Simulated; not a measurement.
# ZnF6Cs2Na, PBE: a self-consistent calculation at fixed positions

Program: an electronic-structure code (development build), plane waves with its own PAW datasets. The cell is a known structure type with other elements put in, at an estimated volume. It was generated, and needn't be a real material.

## Input

Lengths are in Å, energies in eV and positions fractional. Keys for the starting density, mixing and convergence are left out.

```yaml
crystal:
  lattice:
    - [0.0, 4.258692, 4.258692]
    - [4.258692, 0.0, 4.258692]
    - [4.258692, 4.258692, 0.0]
  atoms:
    - { symbol: Zn, position: [0.0, 0.0, 0.0] }
    - { symbol: F, position: [0.7716, 0.2284, 0.2284] }
    - { symbol: F, position: [0.2284, 0.7716, 0.2284] }
    - { symbol: F, position: [0.2284, 0.7716, 0.7716] }
    - { symbol: F, position: [0.7716, 0.2284, 0.7716] }
    - { symbol: F, position: [0.2284, 0.2284, 0.7716] }
    - { symbol: F, position: [0.7716, 0.7716, 0.2284] }
    - { symbol: Cs, position: [0.25, 0.25, 0.25] }
    - { symbol: Cs, position: [0.75, 0.75, 0.75] }
    - { symbol: Na, position: [0.5, 0.5, 0.5] }
kpoints:
  mp_grid: { grid: [4, 4, 4], shift: [0.0, 0.0, 0.0] }
magnetization:
  spin_polarized: false
scf:
  occupations: { method: fermi_dirac }
  lower_state_search: "off"
hamiltonian:
  pseudopotentials: { kind: paw }
  xc: pbe
basis:
  ecutwfc: 420
```

## Result

- Free energy: -21004.0976 eV per cell, -2100.4098 eV per atom (its zero depends on the PAW datasets)
- Energy extrapolated to zero smearing: -21003.9837 eV per cell
- Valence electrons: 81
- k-points at the start of the run: 8
- Spin: not polarised

Electrons near each atom are the smooth valence density's integral over a sphere (radii in Å: Zn 1.40, F 0.96, Cs 1.40, Na 1.40). The spheres may overlap, only waves up to 11 Å⁻¹ are summed, and the values aren't ionic charges.

| Atom | Electrons |
|---|---|
| Zn 1 | 12.14 |
| F 2 | 6.68 |
| F 3 | 6.68 |
| F 4 | 6.68 |
| F 5 | 6.68 |
| F 6 | 6.68 |
| F 7 | 6.68 |
| Cs 8 | 6.75 |
| Cs 9 | 6.75 |
| Na 10 | 8.39 |

Long-wave Fourier components of the smooth valence density, as its integral over the cell times exp(-iG·r), in electrons:

| h k l | d, Å | Re | Im |
|---|---|---|---|
| 0 0 1 | 4.918 | 7.57 | 0.00 |
| 0 1 0 | 4.918 | 7.57 | 0.00 |
| 1 0 0 | 4.918 | 7.57 | 0.00 |
| 1 1 1 | 4.918 | 7.57 | 0.00 |
| 0 1 1 | 4.259 | 19.9 | 0.00 |
| 1 0 1 | 4.259 | 19.9 | 0.00 |
| 1 1 0 | 4.259 | 19.9 | 0.00 |
| 0 1 -1 | 3.011 | 10.8 | 0.00 |
| 1 0 -1 | 3.011 | 10.8 | 0.00 |
| 1 1 2 | 3.011 | 10.8 | 0.00 |
| 1 2 1 | 3.011 | 10.8 | 0.00 |
| 1 -1 0 | 3.011 | 10.8 | 0.00 |
| 2 1 1 | 3.011 | 10.8 | 0.00 |
| 0 1 2 | 2.568 | 0.12 | 0.00 |

This state isn't known to be the ground state.
